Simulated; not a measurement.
# Cl6Rb2KCr, PBE: a self-consistent calculation at fixed positions

Program: an electronic-structure code (development build), plane waves with its own PAW datasets. The cell is a known structure type with other elements put in, then strained and with its atoms displaced. It was generated, and needn't be a real material.

## Input

Lengths are in Å, energies in eV and positions fractional. Keys for the starting density, mixing and convergence are left out.

```yaml
crystal:
  lattice:
    - [-0.134055, 5.231628, 5.094294]
    - [5.095777, -0.10462, 5.064859]
    - [4.980915, 5.087331, 0.010243]
  atoms:
    - { symbol: Cl, position: [0.767275, 0.191476, 0.21947] }
    - { symbol: Cl, position: [0.173452, 0.779928, 0.259949] }
    - { symbol: Cl, position: [0.213775, 0.771037, 0.707172] }
    - { symbol: Cl, position: [0.785657, 0.219737, 0.787959] }
    - { symbol: Cl, position: [0.205578, 0.223345, 0.782938] }
    - { symbol: Cl, position: [0.749281, 0.783548, 0.231293] }
    - { symbol: Rb, position: [0.277023, 0.263042, 0.230436] }
    - { symbol: Rb, position: [0.738989, 0.745629, 0.775037] }
    - { symbol: K, position: [0.512203, 0.488869, 0.491155] }
    - { symbol: Cr, position: [0.007736, 0.999171, 0.022882] }
kpoints:
  mp_grid: { grid: [3, 3, 3], shift: [0.0, 0.0, 0.5] }
magnetization:
  spin_polarized: false
scf:
  occupations: { method: gaussian, width: 0.015 }
  lower_state_search: "off"
hamiltonian:
  pseudopotentials: { kind: paw }
  xc: pbe
basis:
  ecutwfc: 420
```

## Result

- Free energy: -17939.8375 eV per cell, -1793.9838 eV per atom (its zero depends on the PAW datasets)
- Energy extrapolated to zero smearing: -17939.8346 eV per cell
- Valence electrons: 83
- k-points at the start of the run: 14
- Spin: not polarised

Electrons near each atom are the smooth valence density's integral over a sphere (radii in Å: Cl 1.28, Rb 1.40, K 1.40, Cr 1.40). The spheres may overlap, only waves up to 11 Å⁻¹ are summed, and the values aren't ionic charges.

| Atom | Electrons |
|---|---|
| Cl 1 | 6.42 |
| Cl 2 | 6.34 |
| Cl 3 | 6.23 |
| Cl 4 | 6.26 |
| Cl 5 | 6.32 |
| Cl 6 | 6.26 |
| Rb 7 | 7.43 |
| Rb 8 | 7.44 |
| K 9 | 7.97 |
| Cr 10 | 14.04 |

Long-wave Fourier components of the smooth valence density, as its integral over the cell times exp(-iG·r), in electrons:

| h k l | d, Å | Re | Im |
|---|---|---|---|
| 1 0 0 | 6.039 | 10.9 | 0.97 |
| 0 1 0 | 5.993 | 11.5 | -0.03 |
| 1 1 1 | 5.835 | 10.4 | -2.15 |
| 0 0 1 | 5.820 | 9.12 | -2.41 |
| 1 0 1 | 5.207 | 17.2 | 2.98 |
| 0 1 1 | 5.101 | 17.5 | -6.35 |
| 1 1 0 | 5.074 | 17.4 | 2.53 |
| 1 -1 0 | 3.735 | 19.7 | -0.72 |
| 2 1 1 | 3.648 | 18.3 | -2.74 |
| 0 1 -1 | 3.620 | 17.8 | -0.91 |
| 1 0 -1 | 3.604 | 17.1 | 2.15 |
| 1 2 1 | 3.591 | 19.1 | -7.31 |
| 1 1 2 | 3.559 | 19.0 | -7.46 |
| 2 0 1 | 3.177 | 2.94 | -1.37 |

This state isn't known to be the ground state.
